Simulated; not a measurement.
# Y4F4Se4, r2SCAN: a self-consistent calculation at fixed positions

Program: an electronic-structure code (development build), plane waves with its own PAW datasets. The cell is a known structure type with other elements put in, then strained and with its atoms displaced. It was generated, and needn't be a real material.

## Input

Lengths are in Å, energies in eV and positions fractional. Keys for the starting density, mixing and convergence are left out.

```yaml
crystal:
  lattice:
    - [4.223136, -0.010443, -0.001113]
    - [-2.120612, 3.65284, -0.003242]
    - [-0.004573, -0.018024, 17.424164]
  atoms:
    - { symbol: "Y", position: [0.015602, 0.016416, 0.011825] }
    - { symbol: "Y", position: [0.033162, 0.105532, 0.503474] }
    - { symbol: F, position: [0.020679, 0.948698, 0.239448] }
    - { symbol: F, position: [0.983218, 0.042145, 0.746441] }
    - { symbol: "Y", position: [0.338483, 0.657852, 0.244115] }
    - { symbol: "Y", position: [0.692477, 0.28793, 0.752535] }
    - { symbol: F, position: [0.267179, 0.620172, 0.744747] }
    - { symbol: F, position: [0.710289, 0.314334, 0.258544] }
    - { symbol: Se, position: [0.283871, 0.679909, 0.087961] }
    - { symbol: Se, position: [0.681928, 0.409341, 0.588118] }
    - { symbol: Se, position: [0.367049, 0.748843, 0.41132] }
    - { symbol: Se, position: [0.693018, 0.311391, 0.917273] }
kpoints:
  mp_grid: { grid: [5, 5, 1], shift: [0.5, 0.5, 0.0] }
magnetization:
  spin_polarized: false
scf:
  occupations: { method: fermi_dirac }
  lower_state_search: "off"
hamiltonian:
  pseudopotentials: { kind: paw }
  xc: r2scan
basis:
  ecutwfc: 500
```

## Result

- Free energy: -40615.2924 eV per cell, -3384.6077 eV per atom (its zero depends on the PAW datasets)
- Energy extrapolated to zero smearing: -40615.2924 eV per cell
- Valence electrons: 136
- k-points at the start of the run: 13
- Spin: not polarised

Electrons near each atom are the smooth valence density's integral over a sphere (radii in Å: Y 1.40, F 0.96, Se 1.40). The spheres may overlap, only waves up to 11 Å⁻¹ are summed, and the values aren't ionic charges.

| Atom | Electrons |
|---|---|
| Y 1 | 8.80 |
| Y 2 | 8.72 |
| F 3 | 6.75 |
| F 4 | 6.80 |
| Y 5 | 8.66 |
| Y 6 | 8.92 |
| F 7 | 6.77 |
| F 8 | 6.74 |
| Se 9 | 15.33 |
| Se 10 | 15.21 |
| Se 11 | 15.16 |
| Se 12 | 15.16 |

Long-wave Fourier components of the smooth valence density, as its integral over the cell times exp(-iG·r), in electrons:

| h k l | d, Å | Re | Im |
|---|---|---|---|
| 0 0 1 | 17.424 | 0.50 | -1.02 |
| 0 0 2 | 8.712 | 0.87 | -3.55 |
| 0 0 3 | 5.808 | 1.05 | -1.42 |
| 0 0 4 | 4.356 | 22.6 | 0.47 |
| 1 -1 0 | 3.663 | -23.0 | 0.93 |
| 0 1 0 | 3.648 | -9.26 | -1.06 |
| 1 0 0 | 3.647 | -3.49 | -0.11 |
| 1 -1 1 | 3.585 | 8.50 | 2.69 |
| 1 -1 -1 | 3.584 | -20.3 | -3.28 |
| 0 1 -1 | 3.572 | -24.2 | 3.68 |
| 1 0 -1 | 3.571 | 28.7 | -4.12 |
| 0 1 1 | 3.569 | 28.3 | -6.79 |
| 1 0 1 | 3.569 | -17.4 | 0.84 |
| 0 0 5 | 3.485 | 0.97 | 0.97 |

This state isn't known to be the ground state.
